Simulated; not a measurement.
# TiCs2Br6, r2SCAN: a self-consistent calculation at fixed positions

Program: an electronic-structure code (development build), plane waves with its own PAW datasets. The cell is a known structure type with other elements put in, then strained and with its atoms displaced. It was generated, and needn't be a real material.

## Input

Lengths are in Å, energies in eV and positions fractional. Keys for the starting density, mixing and convergence are left out.

```yaml
crystal:
  lattice:
    - [-0.007478, 5.249809, 5.298689]
    - [5.199853, -0.1119, 5.403111]
    - [5.034402, 5.188781, 0.053551]
  atoms:
    - { symbol: Ti, position: [0.000135, 0.991248, 0.005171] }
    - { symbol: Cs, position: [0.277082, 0.248468, 0.259064] }
    - { symbol: Cs, position: [0.772419, 0.689557, 0.747921] }
    - { symbol: Br, position: [0.728192, 0.184005, 0.325057] }
    - { symbol: Br, position: [0.253489, 0.788581, 0.224073] }
    - { symbol: Br, position: [0.252613, 0.72217, 0.771541] }
    - { symbol: Br, position: [0.819234, 0.216847, 0.761626] }
    - { symbol: Br, position: [0.246061, 0.277777, 0.717995] }
    - { symbol: Br, position: [0.722258, 0.729089, 0.268926] }
kpoints:
  mp_grid: { grid: [3, 3, 3], shift: [0.5, 0.5, 0.0] }
magnetization:
  spin_polarized: false
scf:
  occupations: { method: gaussian, width: 0.0273 }
  lower_state_search: "off"
hamiltonian:
  pseudopotentials: { kind: paw }
  xc: r2scan
basis:
  ecutwfc: 500
```

## Result

- Free energy: -30647.5634 eV per cell, -3405.2848 eV per atom (its zero depends on the PAW datasets)
- Energy extrapolated to zero smearing: -30647.5634 eV per cell
- Valence electrons: 72
- k-points at the start of the run: 14
- Spin: not polarised

Electrons near each atom are the smooth valence density's integral over a sphere (radii in Å: Ti 1.40, Cs 1.40, Br 1.40). The spheres may overlap, only waves up to 11 Å⁻¹ are summed, and the values aren't ionic charges.

| Atom | Electrons |
|---|---|
| Ti 1 | 10.73 |
| Cs 2 | 6.70 |
| Cs 3 | 6.71 |
| Br 4 | 6.09 |
| Br 5 | 6.12 |
| Br 6 | 6.09 |
| Br 7 | 6.22 |
| Br 8 | 6.10 |
| Br 9 | 6.07 |

Long-wave Fourier components of the smooth valence density, as its integral over the cell times exp(-iG·r), in electrons:

| h k l | d, Å | Re | Im |
|---|---|---|---|
| 0 1 0 | 6.196 | 9.91 | 0.56 |
| 1 0 0 | 6.034 | 10.5 | -0.69 |
| 1 1 1 | 6.021 | 13.8 | -0.11 |
| 0 0 1 | 5.937 | 7.36 | 0.14 |
| 1 1 0 | 5.322 | 7.42 | 0.29 |
| 1 0 1 | 5.273 | 8.83 | 2.56 |
| 0 1 1 | 5.117 | 8.55 | -1.19 |
| 0 1 -1 | 3.762 | 7.70 | 7.82 |
| 1 2 1 | 3.745 | 8.32 | -2.86 |
| 1 -1 0 | 3.734 | 9.23 | 0.96 |
| 2 1 1 | 3.729 | 9.64 | 1.32 |
| 1 0 -1 | 3.635 | 9.01 | -6.04 |
| 1 1 2 | 3.613 | 8.74 | 4.17 |
| 1 2 0 | 3.240 | 15.6 | 2.41 |

This state isn't known to be the ground state.
